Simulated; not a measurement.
# Yb3In4Li4, RPBE: a self-consistent calculation at fixed positions

Program: an electronic-structure code (development build), plane waves with its own PAW datasets. The cell is a known structure type with other elements put in, at an estimated volume. It was generated, and needn't be a real material.

## Input

Lengths are in Å, energies in eV and positions fractional. Keys for the starting density, mixing and convergence are left out.

```yaml
crystal:
  lattice:
    - [0.0, 4.680957, 0.0]
    - [0.0, 0.0, 7.194093]
    - [7.596962, 2.340478, -3.597047]
  atoms:
    - { symbol: Yb, position: [0.5, 0.0, 0.0] }
    - { symbol: In, position: [0.0, 0.312, 0.0] }
    - { symbol: In, position: [0.0, 0.688, 0.0] }
    - { symbol: In, position: [0.288, 0.212, 0.424] }
    - { symbol: In, position: [0.712, 0.788, 0.576] }
    - { symbol: Yb, position: [0.369, 0.631, 0.262] }
    - { symbol: Yb, position: [0.631, 0.369, 0.738] }
    - { symbol: Li, position: [0.82, 0.37, 0.36] }
    - { symbol: Li, position: [0.18, 0.01, 0.64] }
    - { symbol: Li, position: [0.82, 0.99, 0.36] }
    - { symbol: Li, position: [0.18, 0.63, 0.64] }
kpoints:
  mp_grid: { grid: [4, 3, 3], shift: [0.5, 0.0, 0.5] }
magnetization:
  spin_polarized: false
scf:
  occupations: { method: fermi_dirac }
  lower_state_search: "off"
hamiltonian:
  pseudopotentials: { kind: paw }
  xc: rpbe
basis:
  ecutwfc: 420
```

## Result

- Free energy: -64670.9703 eV per cell, -5879.1791 eV per atom (its zero depends on the PAW datasets)
- Energy extrapolated to zero smearing: -64670.7209 eV per cell
- Valence electrons: 136
- k-points at the start of the run: 12
- Spin: not polarised

Electrons near each atom are the smooth valence density's integral over a sphere (radii in Å: Yb 1.40, In 1.40, Li 1.40). The spheres may overlap, only waves up to 11 Å⁻¹ are summed, and the values aren't ionic charges.

| Atom | Electrons |
|---|---|
| Yb 1 | 21.95 |
| In 2 | 11.56 |
| In 3 | 11.56 |
| In 4 | 11.53 |
| In 5 | 11.53 |
| Yb 6 | 21.95 |
| Yb 7 | 21.95 |
| Li 8 | 2.80 |
| Li 9 | 2.80 |
| Li 10 | 2.80 |
| Li 11 | 2.80 |

Long-wave Fourier components of the smooth valence density, as its integral over the cell times exp(-iG·r), in electrons:

| h k l | d, Å | Re | Im |
|---|---|---|---|
| 0 0 1 | 7.597 | 14.6 | 0.00 |
| 0 1 0 | 6.502 | -9.40 | 0.00 |
| 0 1 -1 | 6.502 | -9.40 | 0.00 |
| 1 0 0 | 4.473 | -27.3 | 0.00 |
| 1 0 1 | 4.473 | -27.3 | 0.00 |
| 0 1 1 | 4.141 | 26.1 | 0.00 |
| 0 1 -2 | 4.141 | 26.1 | 0.00 |
| 1 1 0 | 3.924 | -3.55 | 0.00 |
| 1 -1 1 | 3.924 | -3.55 | 0.00 |
| 0 0 2 | 3.799 | 9.02 | 0.00 |
| 0 2 -1 | 3.597 | 53.2 | 0.00 |
| 1 1 1 | 3.486 | -13.7 | 0.00 |
| 1 1 -1 | 3.486 | -13.7 | 0.00 |
| 1 -1 2 | 3.486 | -13.7 | 0.00 |

This state isn't known to be the ground state.
